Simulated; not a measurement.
# Fe3Pd, a composed functional: a self-consistent calculation at fixed positions

Program: an electronic-structure code (development build), plane waves with its own PAW datasets. The cell is strained, with displaced atoms. It was generated, and needn't be a real material.

## Input

Lengths are in Å, energies in eV and positions fractional. Keys for the starting density, mixing and convergence are left out.

```yaml
crystal:
  lattice:
    - [3.772294, -0.104822, -0.067693]
    - [-0.104822, 3.742651, 0.010132]
    - [-0.067693, 0.010132, 3.776307]
  atoms:
    - { symbol: Fe, position: [0.982986, 0.503145, 0.503948] }
    - { symbol: Fe, position: [0.495629, 0.987928, 0.48124] }
    - { symbol: Fe, position: [0.510772, 0.48923, 0.9992] }
    - { symbol: Pd, position: [0.993803, 0.010095, 0.004497] }
kpoints:
  mp_grid: { grid: [5, 5, 5], shift: [0.5, 0.5, 0.0] }
magnetization:
  spin_polarized: false
scf:
  occupations: { method: fermi_dirac }
  lower_state_search: "off"
hamiltonian:
  pseudopotentials: { kind: paw }
  xc: { exchange: { pbe: 0.28, rpw86: 0.72 }, correlation: pbe }
basis:
  ecutwfc: 420
```

## Result

- Free energy: -20499.3489 eV per cell, -5124.8372 eV per atom (its zero depends on the PAW datasets)
- Energy extrapolated to zero smearing: -20499.1810 eV per cell
- Valence electrons: 66
- k-points at the start of the run: 63
- Spin: not polarised

Electrons near each atom are the smooth valence density's integral over a sphere (radii in Å: Fe 1.40, Pd 1.40). The spheres may overlap, only waves up to 11 Å⁻¹ are summed, and the values aren't ionic charges.

| Atom | Electrons |
|---|---|
| Fe 1 | 15.67 |
| Fe 2 | 15.67 |
| Fe 3 | 15.68 |
| Pd 4 | 17.46 |

Long-wave Fourier components of the smooth valence density, as the integral over the cell of the density times exp(-iG·r), in electrons:

| h k l | d, Å | Re | Im |
|---|---|---|---|
| 0 0 1 | 3.775 | 0.80 | -1.51 |
| 1 0 0 | 3.766 | 0.66 | 2.41 |
| 0 1 0 | 3.738 | 0.66 | -0.49 |
| 1 -1 0 | 2.730 | -0.13 | -1.21 |
| 1 0 -1 | 2.715 | -0.04 | -0.90 |
| 0 1 1 | 2.661 | 0.03 | -4.24 |
| 0 1 -1 | 2.651 | -0.13 | -0.53 |
| 1 0 1 | 2.620 | -0.24 | 1.43 |
| 1 1 0 | 2.582 | -0.14 | -2.23 |
| 1 -1 -1 | 2.243 | 36.0 | -0.32 |
| 1 -1 1 | 2.183 | 35.3 | 0.99 |
| 1 1 -1 | 2.153 | 34.9 | 0.85 |
| 1 1 1 | 2.110 | 34.0 | 2.10 |
| 0 0 2 | 1.887 | 30.1 | 1.15 |

This state isn't known to be the ground state. Spin polarisation was switched off, and a magnetic state may lie much lower.
